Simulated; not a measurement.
# Na2Br2, r2SCAN: a self-consistent calculation at fixed positions

Program: an electronic-structure code (development build), plane waves with its own PAW datasets. The cell is strained, with displaced atoms. It was generated, and needn't be a real material.

## Input

Lengths are in Å, energies in eV and positions fractional. Keys for the starting density, mixing and convergence are left out.

```yaml
crystal:
  lattice:
    - [-6.149756, 3.234112, 3.134501]
    - [3.003937, -0.023706, 3.016324]
    - [3.003222, 3.11379, -0.022991]
  atoms:
    - { symbol: Na, position: [0.957382, 0.893743, 0.97496] }
    - { symbol: Na, position: [0.520684, 0.567978, 0.49651] }
    - { symbol: Br, position: [0.291953, 0.667561, 0.808343] }
    - { symbol: Br, position: [0.72943, 0.284545, 0.230311] }
kpoints:
  mp_grid: { grid: [3, 5, 5], shift: [0.0, 0.0, 0.5] }
magnetization:
  spin_polarized: false
scf:
  occupations: { method: gaussian, width: 0.0319 }
  lower_state_search: "off"
hamiltonian:
  pseudopotentials: { kind: paw }
  xc: r2scan
basis:
  ecutwfc: 500
```

## Result

- Free energy: -8569.5974 eV per cell, -2142.3993 eV per atom (its zero depends on the PAW datasets)
- Energy extrapolated to zero smearing: -8569.5974 eV per cell
- Valence electrons: 32
- k-points at the start of the run: 38
- Spin: not polarised

Electrons near each atom are the smooth valence density's integral over a sphere (radii in Å: Na 1.40, Br 1.40). The spheres may overlap, only waves up to 11 Å⁻¹ are summed, and the values aren't ionic charges.

| Atom | Electrons |
|---|---|
| Na 1 | 8.19 |
| Na 2 | 8.27 |
| Br 3 | 6.11 |
| Br 4 | 6.16 |

Long-wave Fourier components of the smooth valence density, as the integral over the cell of the density times exp(-iG·r), in electrons:

| h k l | d, Å | Re | Im |
|---|---|---|---|
| 1 0 0 | 7.240 | -2.68 | 3.31 |
| 0 0 1 | 3.750 | 1.87 | 0.72 |
| 0 1 0 | 3.666 | -3.76 | 6.94 |
| 1 -1 -1 | 3.635 | 1.64 | -5.94 |
| 2 0 0 | 3.620 | 5.75 | 2.80 |
| 1 0 -1 | 3.546 | 6.38 | -0.68 |
| 1 -1 0 | 3.545 | 6.95 | 0.72 |
| 0 1 1 | 3.509 | 3.78 | 2.19 |
| 1 0 1 | 3.149 | 18.5 | 0.99 |
| 1 1 0 | 3.051 | 15.5 | 2.28 |
| 2 -1 -1 | 3.038 | 18.1 | -1.78 |
| 2 -1 0 | 2.853 | 3.46 | -3.00 |
| 1 1 1 | 2.830 | -2.28 | 9.09 |
| 2 0 -1 | 2.816 | 0.51 | 4.18 |

This state isn't known to be the ground state.
